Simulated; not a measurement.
# S6P2Bi2, r2SCAN: a self-consistent calculation at fixed positions

Program: an electronic-structure code (development build), plane waves with its own PAW datasets. The cell is a known structure type with other elements put in, at an estimated volume, with no exact symmetry. It was generated, and needn't be a real material.

## Input

Lengths are in Å, energies in eV and positions fractional. Keys for the starting density, mixing and convergence are left out.

```yaml
crystal:
  lattice:
    - [0.01349677, 7.10394405, -0.12429561]
    - [4.07814387, -3.62553287, 4.84320283]
    - [4.15372801, 3.64106715, -4.89780746]
  atoms:
    - { symbol: S, position: [0.505011, 0.302595, 0.302195] }
    - { symbol: S, position: [0.49831, 0.696568, 0.698496] }
    - { symbol: P, position: [0.335691, 0.339524, 0.665243] }
    - { symbol: P, position: [0.665542, 0.654468, 0.332448] }
    - { symbol: Bi, position: [0.995172, 0.731565, 0.729435] }
    - { symbol: Bi, position: [0.001472, 0.268906, 0.254243] }
    - { symbol: S, position: [0.462392, 0.216994, 0.774171] }
    - { symbol: S, position: [0.978793, 0.220386, 0.782809] }
    - { symbol: S, position: [0.542851, 0.781947, 0.217631] }
    - { symbol: S, position: [0.013353, 0.773556, 0.220907] }
kpoints:
  mp_grid: { grid: [3, 3, 3], shift: [0.0, 0.5, 0.5] }
magnetization:
  spin_polarized: false
scf:
  occupations: { method: fermi_dirac }
hamiltonian:
  pseudopotentials: { kind: paw }
  xc: r2scan
basis:
  ecutwfc: 500
```

## Result

- Free energy: -31773.8238 eV per cell, -3177.3824 eV per atom (its zero depends on the PAW datasets)
- Energy extrapolated to zero smearing: -31773.7135 eV per cell
- Valence electrons: 76
- k-points at the start of the run: 14
- Spin: not polarised

Electrons near each atom are the smooth valence density's integral over a sphere (radii in Å: S 1.32, P 1.39, Bi 1.40). The spheres may overlap, only waves up to 11 Å⁻¹ are summed, and the values aren't ionic charges.

| Atom | Electrons |
|---|---|
| S 1 | 5.31 |
| S 2 | 5.27 |
| P 3 | 5.11 |
| P 4 | 5.17 |
| Bi 5 | 12.50 |
| Bi 6 | 12.50 |
| S 7 | 5.26 |
| S 8 | 5.35 |
| S 9 | 5.22 |
| S 10 | 5.41 |

Long-wave Fourier components of the smooth valence density, as its integral over the cell times exp(-iG·r), in electrons:

| h k l | d, Å | Re | Im |
|---|---|---|---|
| 0 0 1 | 6.293 | -5.29 | -0.10 |
| 0 1 0 | 6.212 | -6.69 | -0.03 |
| 1 -1 1 | 5.808 | 11.2 | 1.86 |
| 1 0 0 | 5.620 | 11.5 | 0.75 |
| 1 0 1 | 5.386 | 9.25 | -0.16 |
| 1 -1 0 | 5.367 | 8.42 | -0.23 |
| 0 1 -1 | 4.806 | 11.9 | -1.24 |
| 0 1 1 | 4.116 | -5.02 | -0.57 |
| 1 -1 2 | 3.649 | -1.87 | -0.03 |
| 1 -2 1 | 3.612 | -2.81 | -0.06 |
| 2 -1 1 | 3.550 | 15.7 | 1.04 |
| 1 0 -1 | 3.550 | -2.11 | 0.23 |
| 1 1 0 | 3.526 | -3.30 | 0.05 |
| 1 0 2 | 3.375 | -13.9 | -1.81 |

This state isn't known to be the ground state.
